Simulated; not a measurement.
# Cs2SrSb2, PBE: a self-consistent calculation at fixed positions

Program: an electronic-structure code (development build), plane waves with its own PAW datasets. The cell is a known structure type with other elements put in, at an estimated volume. It was generated, and needn't be a real material.

## Input

Lengths are in Å, energies in eV and positions fractional. Keys for the starting density, mixing and convergence are left out.

```yaml
crystal:
  lattice:
    - [0.0, 5.184508, 0.0]
    - [5.184508, 0.0, 0.0]
    - [2.592254, 2.592254, -6.26305]
  atoms:
    - { symbol: Cs, position: [0.75, 0.25, 0.5] }
    - { symbol: Cs, position: [0.25, 0.75, 0.5] }
    - { symbol: Sr, position: [0.0, 0.0, 0.0] }
    - { symbol: Sb, position: [0.375, 0.375, 0.25] }
    - { symbol: Sb, position: [0.625, 0.625, 0.75] }
kpoints:
  mp_grid: { grid: [4, 4, 3], shift: [0.0, 0.0, 0.5] }
magnetization:
  spin_polarized: false
scf:
  occupations: { method: fermi_dirac }
  lower_state_search: "off"
hamiltonian:
  pseudopotentials: { kind: paw }
  xc: pbe
basis:
  ecutwfc: 420
```

## Result

- Free energy: -27851.1829 eV per cell, -5570.2366 eV per atom (its zero depends on the PAW datasets)
- Energy extrapolated to zero smearing: -27851.1441 eV per cell
- Valence electrons: 58
- k-points at the start of the run: 17
- Spin: not polarised

Electrons near each atom are the smooth valence density's integral over a sphere (radii in Å: Cs 1.40, Sr 1.40, Sb 1.40). The spheres may overlap, only waves up to 11 Å⁻¹ are summed, and the values aren't ionic charges.

| Atom | Electrons |
|---|---|
| Cs 1 | 6.87 |
| Cs 2 | 6.87 |
| Sr 3 | 7.93 |
| Sb 4 | 13.25 |
| Sb 5 | 13.25 |

Long-wave Fourier components of the smooth valence density, as its integral over the cell times exp(-iG·r), in electrons:

| h k l | d, Å | Re | Im |
|---|---|---|---|
| 0 0 1 | 6.263 | -5.65 | 0.00 |
| 0 1 0 | 4.790 | -10.2 | 0.00 |
| 0 1 1 | 4.790 | -10.2 | 0.00 |
| 1 0 0 | 4.790 | -10.2 | 0.00 |
| 1 0 1 | 4.790 | -10.2 | 0.00 |
| 1 1 1 | 3.666 | 17.9 | 0.00 |
| 1 -1 0 | 3.666 | 17.9 | 0.00 |
| 0 1 2 | 3.252 | 18.6 | 0.00 |
| 0 1 -1 | 3.252 | 18.6 | 0.00 |
| 1 0 2 | 3.252 | 18.6 | 0.00 |
| 1 0 -1 | 3.252 | 18.6 | 0.00 |
| 1 1 0 | 3.164 | 11.3 | 0.00 |
| 1 1 2 | 3.164 | 11.3 | 0.00 |
| 1 -1 1 | 3.164 | 11.3 | 0.00 |

This state isn't known to be the ground state.
